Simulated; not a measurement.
# AuCs2Cl4O2, r2SCAN: a self-consistent calculation at fixed positions

Program: an electronic-structure code (development build), plane waves with its own PAW datasets. The cell is a known structure type with other elements put in, at an estimated volume. It was generated, and needn't be a real material.

## Input

Lengths are in Å, energies in eV and positions fractional. Keys for the starting density, mixing and convergence are left out.

```yaml
crystal:
  lattice:
    - [5.789073, 3.752472, 0.0]
    - [5.789073, -3.752472, 0.0]
    - [1.026487, 0.0, -5.57205]
  atoms:
    - { symbol: Au, position: [0.5, 0.5, 0.0] }
    - { symbol: Cs, position: [0.16487, 0.16487, 0.67933] }
    - { symbol: Cs, position: [0.83513, 0.83513, 0.32067] }
    - { symbol: Cl, position: [0.65114, 0.14504, 0.79296] }
    - { symbol: Cl, position: [0.85496, 0.34886, 0.20704] }
    - { symbol: Cl, position: [0.34886, 0.85496, 0.20704] }
    - { symbol: Cl, position: [0.14504, 0.65114, 0.79296] }
    - { symbol: O, position: [0.38094, 0.38094, 0.2379] }
    - { symbol: O, position: [0.61906, 0.61906, 0.7621] }
kpoints:
  mp_grid: { grid: [3, 3, 3], shift: [0.5, 0.5, 0.0] }
magnetization:
  spin_polarized: false
scf:
  occupations: { method: fermi_dirac, width: 0.0936 }
  lower_state_search: "off"
hamiltonian:
  pseudopotentials: { kind: paw }
  xc: r2scan
basis:
  ecutwfc: 500
```

## Result

- Free energy: -30007.6536 eV per cell, -3334.1837 eV per atom (its zero depends on the PAW datasets)
- Energy extrapolated to zero smearing: -30007.4930 eV per cell
- Valence electrons: 77
- k-points at the start of the run: 10
- Spin: not polarised

Electrons near each atom are the smooth valence density's integral over a sphere (radii in Å: Au 1.40, Cs 1.40, Cl 1.28, O 0.95). The spheres may overlap, only waves up to 11 Å⁻¹ are summed, and the values aren't ionic charges.

| Atom | Electrons |
|---|---|
| Au 1 | 18.67 |
| Cs 2 | 6.69 |
| Cs 3 | 6.69 |
| Cl 4 | 6.15 |
| Cl 5 | 6.15 |
| Cl 6 | 6.15 |
| Cl 7 | 6.15 |
| O 8 | 5.60 |
| O 9 | 5.60 |

Long-wave Fourier components of the smooth valence density, as its integral over the cell times exp(-iG·r), in electrons:

| h k l | d, Å | Re | Im |
|---|---|---|---|
| 0 1 0 | 6.266 | -17.6 | 0.00 |
| 1 0 0 | 6.266 | -17.6 | 0.00 |
| 1 1 0 | 5.693 | 17.5 | 0.00 |
| 0 0 1 | 5.572 | 17.6 | 0.00 |
| 1 1 1 | 4.401 | 17.8 | 0.00 |
| 0 1 1 | 4.387 | -16.5 | 0.00 |
| 1 0 1 | 4.387 | -16.5 | 0.00 |
| 0 1 -1 | 3.972 | -16.5 | 0.00 |
| 1 0 -1 | 3.972 | -16.5 | 0.00 |
| 1 -1 0 | 3.752 | 13.7 | 0.00 |
| 1 1 -1 | 3.664 | 16.3 | 0.00 |
| 1 2 0 | 3.387 | -14.1 | 0.00 |
| 2 1 0 | 3.387 | -14.1 | 0.00 |
| 0 2 0 | 3.133 | 5.08 | 0.00 |

This state isn't known to be the ground state.
